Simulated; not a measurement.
# Sr2CuO2S2, a composed functional +U: a self-consistent calculation at fixed positions

Program: an electronic-structure code (development build), plane waves with its own PAW datasets. The cell is a known structure type with other elements put in, at an estimated volume. It was generated, and needn't be a real material.

## Input

Lengths are in Å, energies in eV and positions fractional. Keys for the starting density, mixing and convergence are left out.

```yaml
crystal:
  lattice:
    - [0.0, 3.909849, 0.0]
    - [3.909849, 0.0, 0.0]
    - [1.954924, 1.954924, -7.681009]
  atoms:
    - { symbol: Sr, position: [0.3922, 0.3922, 0.2156] }
    - { symbol: Sr, position: [0.6078, 0.6078, 0.7844] }
    - { symbol: Cu, position: [0.0, 0.0, 0.0] }
    - { symbol: O, position: [0.5, 0.0, 0.0] }
    - { symbol: O, position: [0.0, 0.5, 0.0] }
    - { symbol: S, position: [0.1832, 0.1832, 0.6336] }
    - { symbol: S, position: [0.8168, 0.8168, 0.3664] }
kpoints:
  mp_grid: { grid: [5, 5, 3], shift: [0.0, 0.0, 0.5] }
magnetization:
  spin_polarized: false
scf:
  occupations: { method: fermi_dirac }
  lower_state_search: "off"
hamiltonian:
  pseudopotentials: { kind: paw }
  xc:
    exchange: { pbe: { weight: 1.0, kappa: 0.959, mu: 0.1737 } }
    correlation: { pbe: { weight: 1.0, beta: 0.0704 } }
  hubbard:
    projectors: all-electron-ortho-atomic
    sites: [{ species: Cu, l: d, u_eff: 4.0 }]
basis:
  ecutwfc: 420
```

## Result

- Free energy: -16557.7799 eV per cell, -2365.3971 eV per atom (its zero depends on the PAW datasets)
- Energy extrapolated to zero smearing: -16557.6871 eV per cell
- Valence electrons: 63
- k-points at the start of the run: 24
- Spin: not polarised

Electrons near each atom are the smooth valence density's integral over a sphere (radii in Å: Sr 1.40, Cu 1.40, O 0.95, S 1.32). The spheres may overlap, only waves up to 11 Å⁻¹ are summed, and the values aren't ionic charges.

| Atom | Electrons |
|---|---|
| Sr 1 | 8.17 |
| Sr 2 | 8.17 |
| Cu 3 | 19.12 |
| O 4 | 5.65 |
| O 5 | 5.65 |
| S 6 | 5.13 |
| S 7 | 5.13 |

Eigenvalues of the Hubbard occupation matrices (for one spin):

- Cu 3 3d: 0.78 0.94 1.00 1.00 1.00

Long-wave Fourier components of the smooth valence density, as its integral over the cell times exp(-iG·r), in electrons:

| h k l | d, Å | Re | Im |
|---|---|---|---|
| 0 0 1 | 7.681 | 26.2 | 0.00 |
| 0 0 2 | 3.841 | 14.3 | 0.00 |
| 0 1 0 | 3.789 | 9.49 | 0.00 |
| 0 1 1 | 3.789 | 9.49 | 0.00 |
| 1 0 0 | 3.789 | 9.49 | 0.00 |
| 1 0 1 | 3.789 | 9.49 | 0.00 |
| 0 1 2 | 3.108 | 13.7 | 0.00 |
| 0 1 -1 | 3.108 | 13.7 | 0.00 |
| 1 0 2 | 3.108 | 13.7 | 0.00 |
| 1 0 -1 | 3.108 | 13.7 | 0.00 |
| 1 1 1 | 2.765 | 18.2 | 0.00 |
| 1 -1 0 | 2.765 | 18.2 | 0.00 |
| 1 1 0 | 2.601 | 4.58 | 0.00 |
| 1 1 2 | 2.601 | 4.58 | 0.00 |

This state isn't known to be the ground state.
